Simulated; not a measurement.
# Cu2As2, PBEsol +U: a self-consistent calculation at fixed positions

Program: an electronic-structure code (development build), plane waves with its own PAW datasets. The cell is a known structure type with other elements put in, at an estimated volume. It was generated, and needn't be a real material.

## Input

Lengths are in Å, energies in eV and positions fractional. Keys for the starting density, mixing and convergence are left out.

```yaml
crystal:
  lattice:
    - [2.72173096, 2.72173096, 0.0]
    - [-2.72173096, 2.72173096, 0.0]
    - [0.0, 0.0, 5.44346192]
  atoms:
    - { symbol: Cu, position: [0.0, 0.0, 0.0], spin: 2.0 }
    - { symbol: Cu, position: [0.5, 0.5, 0.5], spin: 2.0 }
    - { symbol: As, position: [0.5, 0.0, 0.25] }
    - { symbol: As, position: [0.0, 0.5, 0.75] }
kpoints:
  mp_grid: { grid: [5, 5, 4], shift: [0.5, 0.5, 0.0] }
magnetization:
  spin_polarized: true
scf:
  occupations: { method: fermi_dirac, width: 0.0209 }
hamiltonian:
  pseudopotentials: { kind: paw }
  xc: pbesol
  hubbard:
    projectors: all-electron-ortho-atomic
    sites: [{ species: Cu, l: d, u_eff: 4.92 }]
basis:
  ecutwfc: 420
```

## Result

- Free energy: -22800.6246 eV per cell, -5700.1561 eV per atom (its zero depends on the PAW datasets)
- Energy extrapolated to zero smearing: -22800.6198 eV per cell
- Valence electrons: 68
- k-points at the start of the run: 18
- Spin: collinear
- Total spin moment of the cell: about 0.1 μB

Electrons near each atom are the smooth valence density's integral over a sphere (radii in Å: Cu 1.40, As 1.40). The spheres may overlap, only waves up to 11 Å⁻¹ are summed, and the values aren't ionic charges. The spin moments are the program's own, from other spheres that don't overlap.

| Atom | Electrons | Spin moment, μB |
|---|---|---|
| Cu 1 | 18.77 | 0.01 |
| Cu 2 | 18.77 | 0.01 |
| As 3 | 14.01 | 0.01 |
| As 4 | 14.01 | 0.01 |

Long-wave Fourier components of the smooth valence density, as its integral over the cell times exp(-iG·r), in electrons:

| h k l | d, Å | Re | Im |
|---|---|---|---|
| 0 1 1 | 3.143 | 29.7 | -20.5 |
| 0 1 -1 | 3.143 | 29.7 | 20.5 |
| 1 0 1 | 3.143 | 29.7 | 20.5 |
| 1 0 -1 | 3.143 | 29.7 | -20.5 |
| 0 0 2 | 2.722 | 9.09 | 0.00 |
| 1 1 0 | 2.722 | 9.08 | 0.00 |
| 1 -1 0 | 2.722 | 9.08 | 0.00 |
| 0 2 0 | 1.925 | 35.8 | 0.00 |
| 1 1 2 | 1.925 | 35.8 | 0.00 |
| 1 1 -2 | 1.925 | 35.8 | 0.00 |
| 1 -1 2 | 1.925 | 35.8 | 0.00 |
| 1 -1 -2 | 1.925 | 35.8 | 0.00 |
| 2 0 0 | 1.925 | 35.8 | 0.00 |
| 0 1 3 | 1.641 | 18.9 | 11.4 |

This state isn't known to be the ground state.
